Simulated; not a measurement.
# Mn2Sb2, PBE: a self-consistent calculation at fixed positions

Program: an electronic-structure code (development build), plane waves with its own PAW datasets. The cell is a known structure type with other elements put in, at an estimated volume. It was generated, and needn't be a real material.

## Input

Lengths are in Å, energies in eV and positions fractional. Keys for the starting density, mixing and convergence are left out.

```yaml
crystal:
  lattice:
    - [5.69907933, 2.84953966, 2.84953966]
    - [2.84953966, 5.69907933, 2.84953966]
    - [2.84953966, 2.84953966, 5.69907933]
  atoms:
    - { symbol: Mn, position: [0.0, 0.0, 0.0], spin: 4.0 }
    - { symbol: Mn, position: [0.5, 0.5, 0.5], spin: 4.0 }
    - { symbol: Sb, position: [0.25, 0.25, 0.25] }
    - { symbol: Sb, position: [0.75, 0.75, 0.75] }
kpoints:
  mp_grid: { grid: [5, 5, 5], shift: [0.5, 0.5, 0.5] }
magnetization:
  spin_polarized: true
scf:
  occupations: { method: fermi_dirac, width: 0.0219 }
hamiltonian:
  pseudopotentials: { kind: paw }
  xc: pbe
basis:
  ecutwfc: 420
```

## Result

- Free energy: -20765.9476 eV per cell, -5191.4869 eV per atom (its zero depends on the PAW datasets)
- Energy extrapolated to zero smearing: -20765.9463 eV per cell
- Valence electrons: 60
- k-points at the start of the run: 19
- Spin: collinear
- Total spin moment of the cell: about 7.9 μB

Electrons near each atom are the smooth valence density's integral over a sphere (radii in Å: Mn 1.40, Sb 1.40). The spheres may overlap, only waves up to 11 Å⁻¹ are summed, and the values aren't ionic charges. The spin moments are the program's own, from other spheres that don't overlap.

| Atom | Electrons | Spin moment, μB |
|---|---|---|
| Mn 1 | 14.01 | 3.93 |
| Mn 2 | 14.01 | 3.93 |
| Sb 3 | 13.14 | -0.11 |
| Sb 4 | 13.14 | -0.11 |

Long-wave Fourier components of the smooth valence density, as its integral over the cell times exp(-iG·r), in electrons:

| h k l | d, Å | Re | Im |
|---|---|---|---|
| 1 1 0 | 3.290 | 2.65 | 0.00 |
| 0 1 1 | 3.290 | 2.65 | 0.00 |
| 1 0 1 | 3.290 | 2.65 | 0.00 |
| 2 2 2 | 3.290 | 2.67 | 0.00 |
| 1 2 1 | 2.849 | 36.9 | 0.00 |
| 1 1 2 | 2.849 | 36.9 | 0.00 |
| 2 1 1 | 2.849 | 36.9 | 0.00 |
| 0 1 -1 | 2.015 | 27.0 | 0.00 |
| 1 0 -1 | 2.015 | 27.0 | 0.00 |
| 1 -1 0 | 2.015 | 27.0 | 0.00 |
| 2 3 3 | 2.015 | 27.0 | 0.00 |
| 3 3 2 | 2.015 | 27.0 | 0.00 |
| 3 2 3 | 2.015 | 27.0 | 0.00 |
| 0 0 2 | 1.718 | 3.19 | 0.00 |

This state isn't known to be the ground state.
